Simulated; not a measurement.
# LiCd4P3, a composed functional: a self-consistent calculation at fixed positions

Program: an electronic-structure code (development build), plane waves with its own PAW datasets. The cell is a known structure type with other elements put in, at an estimated volume. It was generated, and needn't be a real material.

## Input

Lengths are in Å, energies in eV and positions fractional. Keys for the starting density, mixing and convergence are left out.

```yaml
crystal:
  lattice:
    - [4.188253, 0.0, 0.0]
    - [-2.094126, 3.627138, 0.0]
    - [-2.094126, 1.209046, 11.346274]
  atoms:
    - { symbol: Li, position: [0.5, 0.5, 0.5] }
    - { symbol: Cd, position: [0.09027, 0.90973, 0.27081] }
    - { symbol: Cd, position: [0.90973, 0.09027, 0.72919] }
    - { symbol: Cd, position: [0.30177, 0.69823, 0.90531] }
    - { symbol: Cd, position: [0.69823, 0.30177, 0.09469] }
    - { symbol: P, position: [0.22904, 0.77096, 0.68712] }
    - { symbol: P, position: [0.77096, 0.22904, 0.31288] }
    - { symbol: P, position: [0.0, 0.0, 0.0] }
kpoints:
  mp_grid: { grid: [5, 5, 2], shift: [0.0, 0.0, 0.5] }
magnetization:
  spin_polarized: false
scf:
  occupations: { method: fermi_dirac }
  lower_state_search: "off"
hamiltonian:
  pseudopotentials: { kind: paw }
  xc: { exchange: r2scan, correlation: pbesol }
basis:
  ecutwfc: 500
```

## Result

- Free energy: -35599.8538 eV per cell, -4449.9817 eV per atom (its zero depends on the PAW datasets)
- Energy extrapolated to zero smearing: -35599.8519 eV per cell
- Valence electrons: 98
- k-points at the start of the run: 15
- Spin: not polarised

Electrons near each atom are the smooth valence density's integral over a sphere (radii in Å: Li 1.40, Cd 1.40, P 1.39). The spheres may overlap, only waves up to 11 Å⁻¹ are summed, and the values aren't ionic charges.

| Atom | Electrons |
|---|---|
| Li 1 | 2.21 |
| Cd 2 | 18.93 |
| Cd 3 | 18.93 |
| Cd 4 | 18.84 |
| Cd 5 | 18.84 |
| P 6 | 4.74 |
| P 7 | 4.74 |
| P 8 | 4.69 |

Long-wave Fourier components of the smooth valence density, as its integral over the cell times exp(-iG·r), in electrons:

| h k l | d, Å | Re | Im |
|---|---|---|---|
| 0 0 1 | 11.346 | 25.2 | 0.00 |
| 0 0 2 | 5.673 | -20.3 | 0.00 |
| 0 0 3 | 3.782 | 11.2 | 0.00 |
| 0 1 0 | 3.607 | 17.0 | 0.00 |
| 1 0 0 | 3.607 | 17.0 | 0.00 |
| 1 -1 -1 | 3.607 | 17.0 | 0.00 |
| 0 1 1 | 3.547 | -11.5 | 0.00 |
| 1 -1 0 | 3.547 | -11.5 | 0.00 |
| 1 0 -1 | 3.547 | -11.5 | 0.00 |
| 0 1 -1 | 3.337 | -2.72 | 0.00 |
| 1 -1 -2 | 3.337 | -2.72 | 0.00 |
| 1 0 1 | 3.337 | -2.72 | 0.00 |
| 0 1 2 | 3.201 | -51.9 | 0.00 |
| 1 0 -2 | 3.201 | -51.9 | 0.00 |

This state isn't known to be the ground state.
